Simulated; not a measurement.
# NaAg4Sb3, r2SCAN: a self-consistent calculation at fixed positions

Program: an electronic-structure code (development build), plane waves with its own PAW datasets. The cell is a known structure type with other elements put in, then strained and with its atoms displaced. It was generated, and needn't be a real material.

## Input

Lengths are in Å, energies in eV and positions fractional. Keys for the starting density, mixing and convergence are left out.

```yaml
crystal:
  lattice:
    - [2.316325, 3.975383, 0.029942]
    - [-2.251525, 3.937971, -0.014841]
    - [0.096048, -2.614879, 11.852879]
  atoms:
    - { symbol: Na, position: [0.491773, 0.503251, 0.499497] }
    - { symbol: Ag, position: [0.091121, 0.089253, 0.277512] }
    - { symbol: Ag, position: [0.902065, 0.912819, 0.723973] }
    - { symbol: Ag, position: [0.303546, 0.299927, 0.902315] }
    - { symbol: Ag, position: [0.700148, 0.69307, 0.099013] }
    - { symbol: Sb, position: [0.233894, 0.215029, 0.675147] }
    - { symbol: Sb, position: [0.77512, 0.777545, 0.320268] }
    - { symbol: Sb, position: [0.99962, 0.003168, 0.996102] }
kpoints:
  mp_grid: { grid: [5, 5, 2], shift: [0.0, 0.0, 0.5] }
magnetization:
  spin_polarized: false
scf:
  occupations: { method: methfessel_paxton, width: 0.0652 }
  lower_state_search: "off"
hamiltonian:
  pseudopotentials: { kind: paw }
  xc: r2scan
basis:
  ecutwfc: 500
```

## Result

- Free energy: -51401.1756 eV per cell, -6425.1469 eV per atom (its zero depends on the PAW datasets)
- Energy extrapolated to zero smearing: -51401.1753 eV per cell
- Valence electrons: 130
- k-points at the start of the run: 25
- Spin: not polarised

Electrons near each atom are the smooth valence density's integral over a sphere (radii in Å: Na 1.40, Ag 1.40, Sb 1.40). The spheres may overlap, only waves up to 11 Å⁻¹ are summed, and the values aren't ionic charges.

| Atom | Electrons |
|---|---|
| Na 1 | 8.17 |
| Ag 2 | 18.10 |
| Ag 3 | 18.09 |
| Ag 4 | 18.04 |
| Ag 5 | 18.04 |
| Sb 6 | 13.16 |
| Sb 7 | 13.19 |
| Sb 8 | 13.02 |

Long-wave Fourier components of the smooth valence density, as its integral over the cell times exp(-iG·r), in electrons:

| h k l | d, Å | Re | Im |
|---|---|---|---|
| 0 0 1 | 11.856 | 16.9 | 0.04 |
| 0 0 2 | 5.928 | -15.8 | 0.43 |
| 1 0 0 | 3.967 | 21.3 | 0.21 |
| 0 0 3 | 3.952 | 30.6 | 1.53 |
| 1 1 -1 | 3.930 | 22.2 | -0.35 |
| 0 1 0 | 3.897 | 22.8 | -0.34 |
| 1 0 -1 | 3.872 | -14.0 | 1.47 |
| 1 1 0 | 3.865 | -13.5 | 0.08 |
| 0 1 -1 | 3.848 | -15.6 | -1.47 |
| 1 0 1 | 3.661 | 22.9 | -0.04 |
| 1 1 -2 | 3.610 | 23.6 | -1.37 |
| 0 1 1 | 3.573 | 22.3 | 0.87 |
| 1 1 1 | 3.463 | -37.6 | -0.48 |
| 0 1 -2 | 3.461 | -38.8 | -1.49 |

This state isn't known to be the ground state.
